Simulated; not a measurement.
# Pr5As4Se2Rb, r2SCAN: a self-consistent calculation at fixed positions

Program: an electronic-structure code (development build), plane waves with its own PAW datasets. The cell is a stack of two films. It was generated, and needn't be a real material.

## Input

Lengths are in Å, energies in eV and positions fractional. Keys for the starting density, mixing and convergence are left out.

```yaml
crystal:
  lattice:
    - [4.413906, 0.228126, 0.004798]
    - [2.009389, -3.609903, -0.014774]
    - [0.024933, 0.103044, 23.205088]
  atoms:
    - { symbol: Pr, position: [0.965255, 0.314834, 0.040414] }
    - { symbol: Pr, position: [0.284156, 0.672544, 0.187631] }
    - { symbol: Pr, position: [0.635125, 0.984458, 0.341334] }
    - { symbol: Pr, position: [0.967535, 0.281597, 0.491382] }
    - { symbol: As, position: [0.619015, 0.016932, 0.113625] }
    - { symbol: As, position: [0.967044, 0.323863, 0.262983] }
    - { symbol: As, position: [0.256788, 0.674982, 0.412761] }
    - { symbol: As, position: [0.590904, 0.002768, 0.566932] }
    - { symbol: Se, position: [0.876409, 0.042799, 0.924767] }
    - { symbol: Se, position: [0.222879, 0.394219, 0.778429] }
    - { symbol: Pr, position: [0.532818, 0.713667, 0.853302] }
    - { symbol: Rb, position: [0.86804, 0.068282, 0.663427] }
kpoints:
  mp_grid: { grid: [5, 5, 1], shift: [0.5, 0.5, 0.5] }
magnetization:
  spin_polarized: false
scf:
  occupations: { method: fermi_dirac }
  lower_state_search: standard
hamiltonian:
  pseudopotentials: { kind: paw }
  xc: r2scan
basis:
  ecutwfc: 500
```

## Result

- Free energy: -68447.0651 eV per cell, -5703.9221 eV per atom (its zero depends on the PAW datasets)
- Energy extrapolated to zero smearing: -68446.2203 eV per cell
- Valence electrons: 166
- k-points at the start of the run: 13
- Spin: not polarised

Electrons near each atom are the smooth valence density's integral over a sphere (radii in Å: Pr 1.40, As 1.40, Se 1.40, Rb 1.40). The spheres may overlap, only waves up to 11 Å⁻¹ are summed, and the values aren't ionic charges.

| Atom | Electrons |
|---|---|
| Pr 1 | 10.35 |
| Pr 2 | 10.34 |
| Pr 3 | 10.32 |
| Pr 4 | 10.30 |
| As 5 | 14.21 |
| As 6 | 14.17 |
| As 7 | 14.21 |
| As 8 | 14.09 |
| Se 9 | 15.12 |
| Se 10 | 15.06 |
| Pr 11 | 10.32 |
| Rb 12 | 7.55 |

Long-wave Fourier components of the smooth valence density, as its integral over the cell times exp(-iG·r), in electrons:

| h k l | d, Å | Re | Im |
|---|---|---|---|
| 0 0 1 | 23.204 | 1.36 | -12.1 |
| 0 0 2 | 11.602 | 0.48 | 10.2 |
| 0 0 3 | 7.735 | -17.8 | 0.82 |
| 0 0 4 | 5.801 | -7.22 | -9.70 |
| 0 0 5 | 4.641 | -1.12 | 4.49 |
| 1 0 0 | 3.968 | 8.29 | 8.52 |
| 1 0 1 | 3.915 | 6.91 | 6.16 |
| 1 0 -1 | 3.907 | 4.99 | 11.5 |
| 0 0 6 | 3.867 | -24.1 | 5.44 |
| 1 0 2 | 3.761 | 12.9 | 26.8 |
| 1 0 -2 | 3.747 | -11.6 | 8.71 |
| 0 1 0 | 3.709 | 17.5 | -14.2 |
| 0 1 -1 | 3.667 | -2.14 | -6.60 |
| 0 1 1 | 3.657 | 6.08 | -3.39 |

This state isn't known to be the ground state.
